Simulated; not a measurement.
# Pd2Si2Tm, r2SCAN: a self-consistent calculation at fixed positions

Program: an electronic-structure code (development build), plane waves with its own PAW datasets. The cell is a known structure type with other elements put in, then strained and with its atoms displaced. It was generated, and needn't be a real material.

## Input

Lengths are in Å, energies in eV and positions fractional. Keys for the starting density, mixing and convergence are left out.

```yaml
crystal:
  lattice:
    - [0.034269, 4.092837, -0.032789]
    - [4.009375, 0.034269, 0.000182]
    - [2.021605, 2.102789, -4.992528]
  atoms:
    - { symbol: Pd, position: [0.739113, 0.245007, 0.510272] }
    - { symbol: Pd, position: [0.25686, 0.787254, 0.489037] }
    - { symbol: Si, position: [0.359807, 0.353784, 0.258796] }
    - { symbol: Si, position: [0.606906, 0.664563, 0.739031] }
    - { symbol: Tm, position: [0.99044, 0.007922, 0.000415] }
kpoints:
  mp_grid: { grid: [5, 5, 4], shift: [0.5, 0.0, 0.5] }
magnetization:
  spin_polarized: false
scf:
  occupations: { method: fermi_dirac }
  lower_state_search: standard
hamiltonian:
  pseudopotentials: { kind: paw }
  xc: r2scan
basis:
  ecutwfc: 500
```

## Result

- Free energy: -28175.2814 eV per cell, -5635.0563 eV per atom (its zero depends on the PAW datasets)
- Energy extrapolated to zero smearing: -28175.1125 eV per cell
- Valence electrons: 67
- k-points at the start of the run: 50
- Spin: not polarised

Electrons near each atom are the smooth valence density's integral over a sphere (radii in Å: Pd 1.40, Si 1.40, Tm 1.40). The spheres may overlap, only waves up to 11 Å⁻¹ are summed, and the values aren't ionic charges.

| Atom | Electrons |
|---|---|
| Pd 1 | 17.86 |
| Pd 2 | 17.88 |
| Si 3 | 4.02 |
| Si 4 | 3.98 |
| Tm 5 | 20.83 |

Long-wave Fourier components of the smooth valence density, as its integral over the cell times exp(-iG·r), in electrons:

| h k l | d, Å | Re | Im |
|---|---|---|---|
| 0 0 1 | 4.976 | -11.1 | -0.12 |
| 1 0 1 | 3.806 | 15.0 | 0.74 |
| 1 0 0 | 3.764 | 13.6 | 0.77 |
| 0 1 0 | 3.719 | 19.2 | -1.12 |
| 0 1 1 | 3.718 | 13.0 | -0.60 |
| 1 1 1 | 2.888 | -5.08 | 2.19 |
| 1 -1 0 | 2.840 | -5.22 | -0.57 |
| 1 0 2 | 2.597 | 17.0 | 0.94 |
| 1 0 -1 | 2.557 | 17.6 | 1.01 |
| 0 1 -1 | 2.556 | 11.2 | -0.32 |
| 0 1 2 | 2.555 | 15.0 | -0.81 |
| 1 1 2 | 2.510 | 33.8 | -1.61 |
| 0 0 2 | 2.488 | 32.2 | 0.00 |
| 1 1 0 | 2.486 | 32.9 | -1.59 |

This state isn't known to be the ground state.
